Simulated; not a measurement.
# IrSrCu2, a composed functional: a self-consistent calculation at fixed positions

Program: an electronic-structure code (development build), plane waves with its own PAW datasets. The cell is a known structure type with other elements put in, at an estimated volume. It was generated, and needn't be a real material.

## Input

Lengths are in Å, energies in eV and positions fractional. Keys for the starting density, mixing and convergence are left out.

```yaml
crystal:
  lattice:
    - [2.106968, 3.649372, 0.0]
    - [-2.106968, 3.649372, 0.0]
    - [0.0, -2.432914, 5.237407]
  atoms:
    - { symbol: Ir, position: [0.5, 0.5, 0.5] }
    - { symbol: Sr, position: [0.0, 0.0, 0.0] }
    - { symbol: Cu, position: [0.1888, 0.1888, 0.5664] }
    - { symbol: Cu, position: [0.8112, 0.8112, 0.4336] }
kpoints:
  mp_grid: { grid: [3, 3, 2], shift: [0, 0, 0] }
magnetization:
  spin_polarized: false
scf:
  occupations: { method: fermi_dirac }
hamiltonian:
  pseudopotentials: { kind: paw }
  xc:
    exchange: pbe
    correlation: pbe
    exx: { coeff: 0.461, omega: 0.238 }
basis:
  ecutwfc: 420
```

## Result

The hybrid ran on the mesh above. Its free energy and density were then corrected to a 5×5×4 mesh, by adding the change that a PBE run showed between the two meshes.

- Free energy: -28734.2625 eV per cell, -7183.5656 eV per atom (its zero depends on the PAW datasets)
- Valence electrons: 65
- k-points at the start of the run: 8
- Spin: not polarised

Electrons near each atom are the smooth valence density's integral over a sphere (radii in Å: Ir 1.40, Sr 1.40, Cu 1.40). The spheres may overlap, only waves up to 11 Å⁻¹ are summed, and the values aren't ionic charges.

| Atom | Electrons |
|---|---|
| Ir 1 | 16.14 |
| Sr 2 | 7.90 |
| Cu 3 | 19.01 |
| Cu 4 | 19.01 |

Long-wave Fourier components of the smooth valence density, as its integral over the cell times exp(-iG·r), in electrons:

| h k l | d, Å | Re | Im |
|---|---|---|---|
| 0 0 1 | 5.237 | -38.7 | 0.00 |
| 1 0 0 | 3.555 | 5.66 | 0.00 |
| 1 1 -1 | 3.555 | 5.66 | 0.00 |
| 0 1 0 | 3.555 | 5.66 | 0.00 |
| 1 0 -1 | 3.310 | -5.79 | 0.00 |
| 0 1 -1 | 3.310 | -5.79 | 0.00 |
| 1 1 0 | 3.310 | -5.80 | 0.00 |
| 1 0 1 | 2.674 | 13.6 | 0.00 |
| 0 1 1 | 2.674 | 13.6 | 0.00 |
| 1 1 -2 | 2.674 | 13.6 | 0.00 |
| 0 0 2 | 2.619 | 30.6 | 0.00 |
| 1 0 -2 | 2.381 | 20.1 | 0.00 |
| 1 1 1 | 2.381 | 20.1 | 0.00 |
| 0 1 -2 | 2.381 | 20.1 | 0.00 |

This state isn't known to be the ground state.
